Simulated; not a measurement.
# SeLi, r2SCAN: a self-consistent calculation at fixed positions

Program: an electronic-structure code (development build), plane waves with its own PAW datasets. The cell is a known structure type with other elements put in, at an estimated volume. It was generated, and needn't be a real material.

## Input

Lengths are in Å, energies in eV and positions fractional. Keys for the starting density, mixing and convergence are left out.

```yaml
crystal:
  lattice:
    - [0.0, 2.551043, 2.551043]
    - [2.551043, 0.0, 2.551043]
    - [2.551043, 2.551043, 0.0]
  atoms:
    - { symbol: Se, position: [0.5, 0.5, 0.5] }
    - { symbol: Li, position: [0.0, 0.0, 0.0] }
kpoints:
  mp_grid: { grid: [6, 6, 6], shift: [0.0, 0.0, 0.0] }
magnetization:
  spin_polarized: false
scf:
  occupations: { method: fermi_dirac, width: 0.0258 }
  lower_state_search: "off"
hamiltonian:
  pseudopotentials: { kind: paw }
  xc: r2scan
basis:
  ecutwfc: 500
```

## Result

- Free energy: -5684.5591 eV per cell, -2842.2795 eV per atom (its zero depends on the PAW datasets)
- Energy extrapolated to zero smearing: -5684.5556 eV per cell
- Valence electrons: 19
- k-points at the start of the run: 16
- Spin: not polarised

Electrons near each atom are the smooth valence density's integral over a sphere (radii in Å: Se 1.40, Li 1.40). The spheres may overlap, only waves up to 11 Å⁻¹ are summed, and the values aren't ionic charges.

| Atom | Electrons |
|---|---|
| Se 1 | 14.89 |
| Li 2 | 3.02 |

Long-wave Fourier components of the smooth valence density, as its integral over the cell times exp(-iG·r), in electrons:

| h k l | d, Å | Re | Im |
|---|---|---|---|
| 0 1 0 | 2.946 | -8.91 | 0.00 |
| 1 0 0 | 2.946 | -8.91 | 0.00 |
| 1 1 1 | 2.946 | -8.91 | 0.00 |
| 0 0 1 | 2.946 | -8.91 | 0.00 |
| 0 1 1 | 2.551 | 11.3 | 0.00 |
| 1 0 1 | 2.551 | 11.3 | 0.00 |
| 1 1 0 | 2.551 | 11.3 | 0.00 |
| 1 -1 0 | 1.804 | 8.37 | 0.00 |
| 0 1 -1 | 1.804 | 8.37 | 0.00 |
| 1 0 -1 | 1.804 | 8.37 | 0.00 |
| 1 2 1 | 1.804 | 8.37 | 0.00 |
| 2 1 1 | 1.804 | 8.37 | 0.00 |
| 1 1 2 | 1.804 | 8.37 | 0.00 |
| 0 2 1 | 1.538 | -4.53 | 0.00 |

This state isn't known to be the ground state.
